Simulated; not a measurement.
# K2Se4Nb2, BLYP: a self-consistent calculation at fixed positions

Program: an electronic-structure code (development build), plane waves with its own PAW datasets. The cell is strained, with displaced atoms. It was generated, and needn't be a real material.

## Input

Lengths are in Å, energies in eV and positions fractional. Keys for the starting density, mixing and convergence are left out.

```yaml
crystal:
  lattice:
    - [3.457521, -0.008132, 0.032058]
    - [-1.735803, 2.951858, -0.017757]
    - [0.156974, -0.00977, 16.840621]
  atoms:
    - { symbol: K, position: [0.910861, 0.981557, 0.00826] }
    - { symbol: K, position: [0.062907, 0.002735, 0.494523] }
    - { symbol: Se, position: [0.318364, 0.644087, 0.17068] }
    - { symbol: Se, position: [0.62525, 0.355857, 0.649273] }
    - { symbol: Se, position: [0.290611, 0.695275, 0.349176] }
    - { symbol: Se, position: [0.681777, 0.351168, 0.857244] }
    - { symbol: Nb, position: [0.085648, 0.993727, 0.258006], spin: 1, spin_axis: [0.45703, -0.83692, 0.30115] }
    - { symbol: Nb, position: [0.945836, 0.955379, 0.74232], spin: 1, spin_axis: [-0.48811, -0.87253, -0.02078] }
kpoints:
  mp_grid: { grid: [6, 6, 1], shift: [0.5, 0.5, 0.0] }
magnetization:
  noncollinear: true
  spin_orbit: false
scf:
  occupations: { method: fermi_dirac, width: 0.012 }
hamiltonian:
  pseudopotentials: { kind: paw }
  xc: blyp
basis:
  ecutwfc: 420
```

## Result

- Free energy: -34141.2372 eV per cell, -4267.6546 eV per atom (its zero depends on the PAW datasets)
- Energy extrapolated to zero smearing: -34141.2372 eV per cell
- Valence electrons: 108
- k-points at the start of the run: 18
- Spin: spinor wavefunctions, with every site's spin moment under 0.01 μB

Electrons near each atom are the smooth valence density's integral over a sphere (radii in Å: K 1.40, Se 1.40, Nb 1.40). The spheres may overlap, only waves up to 11 Å⁻¹ are summed, and the values aren't ionic charges.

| Atom | Electrons |
|---|---|
| K 1 | 7.90 |
| K 2 | 7.93 |
| Se 3 | 15.52 |
| Se 4 | 15.40 |
| Se 5 | 15.59 |
| Se 6 | 15.11 |
| Nb 7 | 11.98 |
| Nb 8 | 11.43 |

Long-wave Fourier components of the smooth valence density, as its integral over the cell times exp(-iG·r), in electrons:

| h k l | d, Å | Re | Im |
|---|---|---|---|
| 0 0 1 | 16.838 | -2.41 | -2.37 |
| 0 0 2 | 8.419 | -28.4 | 1.76 |
| 0 0 3 | 5.613 | 3.08 | 5.82 |
| 0 0 4 | 4.210 | -8.00 | 5.37 |
| 0 0 5 | 3.368 | 0.52 | -4.42 |
| 1 -1 0 | 2.988 | 1.01 | -7.50 |
| 1 0 0 | 2.976 | 1.57 | -3.39 |
| 1 -1 1 | 2.951 | 25.1 | 12.8 |
| 0 1 0 | 2.948 | -0.43 | 4.14 |
| 1 0 1 | 2.938 | -36.4 | 4.26 |
| 1 -1 -1 | 2.934 | -25.7 | -1.47 |
| 1 0 -1 | 2.923 | 36.6 | 10.9 |
| 0 1 -1 | 2.904 | -29.4 | 0.63 |
| 0 1 1 | 2.903 | 25.8 | -4.01 |

This state isn't known to be the ground state.
